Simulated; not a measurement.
# La2F2O2, PBE: a self-consistent calculation at fixed positions

Program: an electronic-structure code (development build), plane waves with its own PAW datasets. The cell matches entry 7037053 of the Crystallography Open Database, at 0.984 times its volume per atom.

## Input

Lengths are in Å, energies in eV and positions fractional. Keys for the starting density, mixing and convergence are left out.

```yaml
crystal:
  lattice:
    - [4.062996, 0.0, 0.0]
    - [0.0, 4.062996, 0.0]
    - [0.0, 0.0, 5.798525]
  atoms:
    - { symbol: La, position: [0.5, 0.0, 0.7849] }
    - { symbol: La, position: [0.0, 0.5, 0.2151] }
    - { symbol: F, position: [0.0, 0.0, 0.5] }
    - { symbol: F, position: [0.5, 0.5, 0.5] }
    - { symbol: O, position: [0.0, 0.0, 0.0] }
    - { symbol: O, position: [0.5, 0.5, 0.0] }
kpoints:
  mp_grid: { grid: [5, 5, 3], shift: [0.0, 0.0, 0.5] }
magnetization:
  spin_polarized: false
scf:
  occupations: { method: fermi_dirac }
  lower_state_search: "off"
hamiltonian:
  pseudopotentials: { kind: paw }
  xc: pbe
basis:
  ecutwfc: 420
```

## Result

- Free energy: -15264.3740 eV per cell, -2544.0623 eV per atom (its zero depends on the PAW datasets)
- Energy extrapolated to zero smearing: -15264.3740 eV per cell
- Valence electrons: 48
- k-points at the start of the run: 12
- Spin: not polarised

Electrons near each atom are the smooth valence density's integral over a sphere (radii in Å: La 1.40, F 0.96, O 0.95). The spheres may overlap, only waves up to 11 Å⁻¹ are summed, and the values aren't ionic charges.

| Atom | Electrons |
|---|---|
| La 1 | 8.27 |
| La 2 | 8.27 |
| F 3 | 6.71 |
| F 4 | 6.71 |
| O 5 | 5.71 |
| O 6 | 5.71 |

Long-wave Fourier components of the smooth valence density, as its integral over the cell times exp(-iG·r), in electrons:

| h k l | d, Å | Re | Im |
|---|---|---|---|
| 0 0 1 | 5.798 | 1.71 | 0.00 |
| 0 1 1 | 3.327 | 0.00 | 9.38 |
| 0 1 -1 | 3.327 | 0.00 | -9.38 |
| 1 0 1 | 3.327 | 0.00 | -9.38 |
| 1 0 -1 | 3.327 | 0.00 | 9.38 |
| 0 0 2 | 2.899 | 12.9 | 0.00 |
| 1 1 0 | 2.873 | 12.2 | 0.00 |
| 1 -1 0 | 2.873 | 12.2 | 0.00 |
| 1 1 1 | 2.574 | -3.22 | 0.00 |
| 1 1 -1 | 2.574 | -3.22 | 0.00 |
| 1 -1 1 | 2.574 | -3.22 | 0.00 |
| 1 -1 -1 | 2.574 | -3.22 | 0.00 |
| 0 1 2 | 2.360 | 0.00 | 2.05 |
| 0 1 -2 | 2.360 | 0.00 | -2.05 |

This state isn't known to be the ground state.
